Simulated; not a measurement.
# Cu4DyHo, PBE: a self-consistent calculation at fixed positions

Program: an electronic-structure code (development build), plane waves with its own PAW datasets. The cell is a known structure type with other elements put in, then strained and with its atoms displaced. It was generated, and needn't be a real material.

## Input

Lengths are in Å, energies in eV and positions fractional. Keys for the starting density, mixing and convergence are left out.

```yaml
crystal:
  lattice:
    - [-0.024654, 3.716662, 3.774409]
    - [3.701807, -0.00481, 3.754565]
    - [3.636546, 3.631557, 0.060451]
  atoms:
    - { symbol: Cu, position: [0.392389, 0.404007, 0.362374], spin: 1.0 }
    - { symbol: Cu, position: [0.855238, 0.374127, 0.342967], spin: -1.0 }
    - { symbol: Cu, position: [0.400005, 0.354313, 0.875602], spin: 1.0 }
    - { symbol: Cu, position: [0.362795, 0.883304, 0.367117], spin: -1.0 }
    - { symbol: Dy, position: [0.98294, 0.96964, 0.017543], spin: 5.0 }
    - { symbol: Ho, position: [0.788697, 0.725588, 0.710273], spin: -4.0 }
kpoints:
  mp_grid: { grid: [4, 4, 4], shift: [0.5, 0.5, 0.5] }
magnetization:
  spin_polarized: true
scf:
  occupations: { method: fermi_dirac, width: 0.0605 }
hamiltonian:
  pseudopotentials: { kind: paw }
  xc: pbe
basis:
  ecutwfc: 420
```

## Result

- Free energy: -48425.9294 eV per cell, -8070.9882 eV per atom (its zero depends on the PAW datasets)
- Energy extrapolated to zero smearing: -48425.8730 eV per cell
- Valence electrons: 117
- k-points at the start of the run: 32
- Spin: collinear
- Total spin moment of the cell: about 1.1 μB

Electrons near each atom are the smooth valence density's integral over a sphere (radii in Å: Cu 1.40, Dy 1.40, Ho 1.40). The spheres may overlap, only waves up to 11 Å⁻¹ are summed, and the values aren't ionic charges. The spin moments are the program's own, from other spheres that don't overlap.

| Atom | Electrons | Spin moment, μB |
|---|---|---|
| Cu 1 | 18.67 | 0.00 |
| Cu 2 | 18.67 | 0.00 |
| Cu 3 | 18.63 | 0.00 |
| Cu 4 | 18.61 | 0.00 |
| Dy 5 | 17.93 | 4.62 |
| Ho 6 | 19.02 | -3.51 |

Long-wave Fourier components of the smooth valence density, as its integral over the cell times exp(-iG·r), in electrons:

| h k l | d, Å | Re | Im |
|---|---|---|---|
| 1 0 0 | 4.319 | -7.54 | -1.93 |
| 0 1 0 | 4.288 | -10.4 | -4.00 |
| 1 1 1 | 4.279 | -12.0 | 2.86 |
| 0 0 1 | 4.188 | -7.92 | -12.8 |
| 1 1 0 | 3.733 | 5.91 | 5.11 |
| 0 1 1 | 3.680 | 0.52 | -5.17 |
| 1 0 1 | 3.675 | 0.02 | 0.75 |
| 2 1 1 | 2.648 | 24.9 | 0.08 |
| 1 2 1 | 2.636 | 22.5 | 18.8 |
| 1 -1 0 | 2.633 | 22.3 | -11.9 |
| 1 0 -1 | 2.606 | 21.6 | -2.34 |
| 0 1 -1 | 2.591 | 22.2 | -4.41 |
| 1 1 2 | 2.569 | 20.2 | 16.4 |
| 2 2 1 | 2.261 | 22.5 | 31.9 |

This state isn't known to be the ground state. An open f shell has many self-consistent states, and a run often ends in a higher one.
